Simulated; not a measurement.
# Sr3Rh2Cl2O5, r2SCAN: a self-consistent calculation at fixed positions

Program: an electronic-structure code (development build), plane waves with its own PAW datasets. The cell is a known structure type with other elements put in, at an estimated volume. It was generated, and needn't be a real material.

## Input

Lengths are in Å, energies in eV and positions fractional. Keys for the starting density, mixing and convergence are left out.

```yaml
crystal:
  lattice:
    - [0.0, 3.974597, 0.0]
    - [3.974597, 0.0, 0.0]
    - [1.987298, 1.987298, -11.991345]
  atoms:
    - { symbol: Sr, position: [0.5, 0.5, 0.0] }
    - { symbol: Sr, position: [0.343, 0.343, 0.314] }
    - { symbol: Sr, position: [0.657, 0.657, 0.686] }
    - { symbol: Rh, position: [0.0788, 0.0788, 0.8424] }
    - { symbol: Rh, position: [0.9212, 0.9212, 0.1576] }
    - { symbol: Cl, position: [0.205, 0.205, 0.59] }
    - { symbol: Cl, position: [0.795, 0.795, 0.41] }
    - { symbol: O, position: [0.0, 0.0, 0.0] }
    - { symbol: O, position: [0.59, 0.09, 0.82] }
    - { symbol: O, position: [0.09, 0.59, 0.82] }
    - { symbol: O, position: [0.41, 0.91, 0.18] }
    - { symbol: O, position: [0.91, 0.41, 0.18] }
kpoints:
  mp_grid: { grid: [5, 5, 2], shift: [0.0, 0.0, 0.5] }
magnetization:
  spin_polarized: false
scf:
  occupations: { method: fermi_dirac }
  lower_state_search: "off"
hamiltonian:
  pseudopotentials: { kind: paw }
  xc: r2scan
basis:
  ecutwfc: 500
```

## Result

- Free energy: -28517.1495 eV per cell, -2376.4291 eV per atom (its zero depends on the PAW datasets)
- Energy extrapolated to zero smearing: -28517.0482 eV per cell
- Valence electrons: 108
- k-points at the start of the run: 15
- Spin: not polarised

Electrons near each atom are the smooth valence density's integral over a sphere (radii in Å: Sr 1.40, Rh 1.40, Cl 1.28, O 0.95). The spheres may overlap, only waves up to 11 Å⁻¹ are summed, and the values aren't ionic charges.

| Atom | Electrons |
|---|---|
| Sr 1 | 7.96 |
| Sr 2 | 8.07 |
| Sr 3 | 8.07 |
| Rh 4 | 16.80 |
| Rh 5 | 16.80 |
| Cl 6 | 6.27 |
| Cl 7 | 6.27 |
| O 8 | 5.79 |
| O 9 | 5.73 |
| O 10 | 5.73 |
| O 11 | 5.73 |
| O 12 | 5.73 |

Long-wave Fourier components of the smooth valence density, as its integral over the cell times exp(-iG·r), in electrons:

| h k l | d, Å | Re | Im |
|---|---|---|---|
| 0 0 1 | 11.991 | 24.7 | 0.00 |
| 0 0 2 | 5.996 | -18.7 | 0.00 |
| 0 0 3 | 3.997 | -21.4 | 0.00 |
| 0 1 0 | 3.921 | 17.3 | 0.00 |
| 0 1 1 | 3.921 | 17.3 | 0.00 |
| 1 0 0 | 3.921 | 17.3 | 0.00 |
| 1 0 1 | 3.921 | 17.3 | 0.00 |
| 0 1 2 | 3.559 | 5.89 | 0.00 |
| 0 1 -1 | 3.559 | 5.89 | 0.00 |
| 1 0 2 | 3.559 | 5.89 | 0.00 |
| 1 0 -1 | 3.559 | 5.89 | 0.00 |
| 0 1 3 | 3.060 | -11.8 | 0.00 |
| 0 1 -2 | 3.060 | -11.8 | 0.00 |
| 1 0 3 | 3.060 | -11.8 | 0.00 |

This state isn't known to be the ground state.
